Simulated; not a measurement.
# AsNi, r2SCAN: a self-consistent calculation at fixed positions

Program: an electronic-structure code (development build), plane waves with its own PAW datasets. The cell is a crystal's, with a point defect. It was generated, and needn't be a real material.

## Input

Lengths are in Å, energies in eV and positions fractional. Keys for the starting density, mixing and convergence are left out.

```yaml
crystal:
  lattice:
    - [0.154867, 3.034305, 3.092526]
    - [2.98738, 0.088548, 3.158845]
    - [2.978656, 3.0919, 0.097272]
  atoms:
    - { symbol: As, position: [0.54833, 0.438991, 0.480023] }
    - { symbol: Ni, position: [0.289504, 0.255207, 0.147177] }
kpoints:
  mp_grid: { grid: [5, 5, 5], shift: [0.5, 0.5, 0.0] }
magnetization:
  spin_polarized: false
scf:
  occupations: { method: cold, width: 0.0362 }
  lower_state_search: "off"
hamiltonian:
  pseudopotentials: { kind: paw }
  xc: r2scan
basis:
  ecutwfc: 500
```

## Result

- Free energy: -10708.3165 eV per cell, -5354.1583 eV per atom (its zero depends on the PAW datasets)
- Energy extrapolated to zero smearing: -10708.3166 eV per cell
- Valence electrons: 33
- k-points at the start of the run: 63
- Spin: not polarised

Electrons near each atom are the smooth valence density's integral over a sphere (radii in Å: As 1.40, Ni 1.38). The spheres may overlap, only waves up to 11 Å⁻¹ are summed, and the values aren't ionic charges.

| Atom | Electrons |
|---|---|
| As 1 | 13.83 |
| Ni 2 | 17.27 |

Long-wave Fourier components of the smooth valence density, as its integral over the cell times exp(-iG·r), in electrons:

| h k l | d, Å | Re | Im |
|---|---|---|---|
| 1 1 1 | 3.595 | -16.1 | 11.4 |
| 0 1 0 | 3.453 | -10.6 | -18.4 |
| 0 0 1 | 3.443 | -2.04 | -12.8 |
| 1 0 0 | 3.350 | -13.7 | -10.6 |
| 1 1 0 | 3.073 | -3.06 | 4.61 |
| 1 0 1 | 3.016 | -2.68 | -7.10 |
| 0 1 1 | 2.900 | -2.38 | -2.95 |
| 1 2 1 | 2.169 | 17.0 | 7.98 |
| 2 1 1 | 2.161 | 18.7 | 0.57 |
| 0 1 -1 | 2.144 | 16.0 | -5.04 |
| 1 1 2 | 2.143 | 13.1 | 11.9 |
| 1 0 -1 | 2.054 | 13.4 | -11.4 |
| 1 -1 0 | 2.041 | 16.1 | -6.92 |
| 2 2 1 | 1.883 | -5.58 | -11.8 |

This state isn't known to be the ground state.
